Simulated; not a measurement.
# Mg4N2Cl6, r2SCAN: a self-consistent calculation at fixed positions

Program: an electronic-structure code (development build), plane waves with its own PAW datasets. The cell is a known structure type with other elements put in, at an estimated volume. It was generated, and needn't be a real material.

## Input

Lengths are in Å, energies in eV and positions fractional. Keys for the starting density, mixing and convergence are left out.

```yaml
crystal:
  lattice:
    - [0.0, 0.0, 5.717677]
    - [6.333671, -3.208394, 2.858839]
    - [6.333671, 3.208394, -2.858839]
  atoms:
    - { symbol: Mg, position: [0.17747, 0.91642, 0.27136] }
    - { symbol: Mg, position: [0.82253, 0.08358, 0.72864] }
    - { symbol: Mg, position: [0.32253, 0.27136, 0.91642] }
    - { symbol: Mg, position: [0.67747, 0.72864, 0.08358] }
    - { symbol: "N", position: [0.25, 0.0, 0.0] }
    - { symbol: "N", position: [0.75, 0.0, 0.0] }
    - { symbol: Cl, position: [0.75, 0.5, 0.5] }
    - { symbol: Cl, position: [0.25, 0.5, 0.5] }
    - { symbol: Cl, position: [0.3163, 0.9842, 0.6168] }
    - { symbol: Cl, position: [0.6837, 0.0158, 0.3832] }
    - { symbol: Cl, position: [0.1837, 0.6168, 0.9842] }
    - { symbol: Cl, position: [0.8163, 0.3832, 0.0158] }
kpoints:
  mp_grid: { grid: [4, 3, 3], shift: [0.0, 0.5, 0.5] }
magnetization:
  spin_polarized: false
scf:
  occupations: { method: fermi_dirac }
  lower_state_search: "off"
hamiltonian:
  pseudopotentials: { kind: paw }
  xc: r2scan
basis:
  ecutwfc: 500
```

## Result

- Free energy: -14986.3167 eV per cell, -1248.8597 eV per atom (its zero depends on the PAW datasets)
- Energy extrapolated to zero smearing: -14986.1461 eV per cell
- Valence electrons: 92
- k-points at the start of the run: 14
- Spin: not polarised

Electrons near each atom are the smooth valence density's integral over a sphere (radii in Å: Mg 1.40, N 1.02, Cl 1.28). The spheres may overlap, only waves up to 11 Å⁻¹ are summed, and the values aren't ionic charges.

| Atom | Electrons |
|---|---|
| Mg 1 | 8.83 |
| Mg 2 | 8.83 |
| Mg 3 | 8.83 |
| Mg 4 | 8.83 |
| N 5 | 4.58 |
| N 6 | 4.58 |
| Cl 7 | 6.18 |
| Cl 8 | 6.18 |
| Cl 9 | 6.18 |
| Cl 10 | 6.18 |
| Cl 11 | 6.18 |
| Cl 12 | 6.18 |

Long-wave Fourier components of the smooth valence density, as its integral over the cell times exp(-iG·r), in electrons:

| h k l | d, Å | Re | Im |
|---|---|---|---|
| 0 1 1 | 6.334 | 15.3 | 0.00 |
| 0 0 1 | 5.724 | 13.2 | 0.00 |
| 0 1 0 | 5.724 | 13.2 | 0.00 |
| 1 0 -2 | 3.540 | -15.3 | 0.00 |
| 1 1 1 | 3.540 | -15.3 | 0.00 |
| 1 2 0 | 3.540 | 15.3 | 0.00 |
| 1 -1 -1 | 3.540 | 15.3 | 0.00 |
| 0 1 2 | 3.527 | -8.93 | 0.00 |
| 0 2 1 | 3.527 | -8.93 | 0.00 |
| 0 1 -1 | 3.208 | -12.9 | 0.00 |
| 0 2 2 | 3.167 | -1.04 | 0.00 |
| 0 0 2 | 2.862 | 13.5 | 0.00 |
| 0 2 0 | 2.862 | 13.5 | 0.00 |
| 2 1 -1 | 2.859 | 27.4 | 0.00 |

This state isn't known to be the ground state.
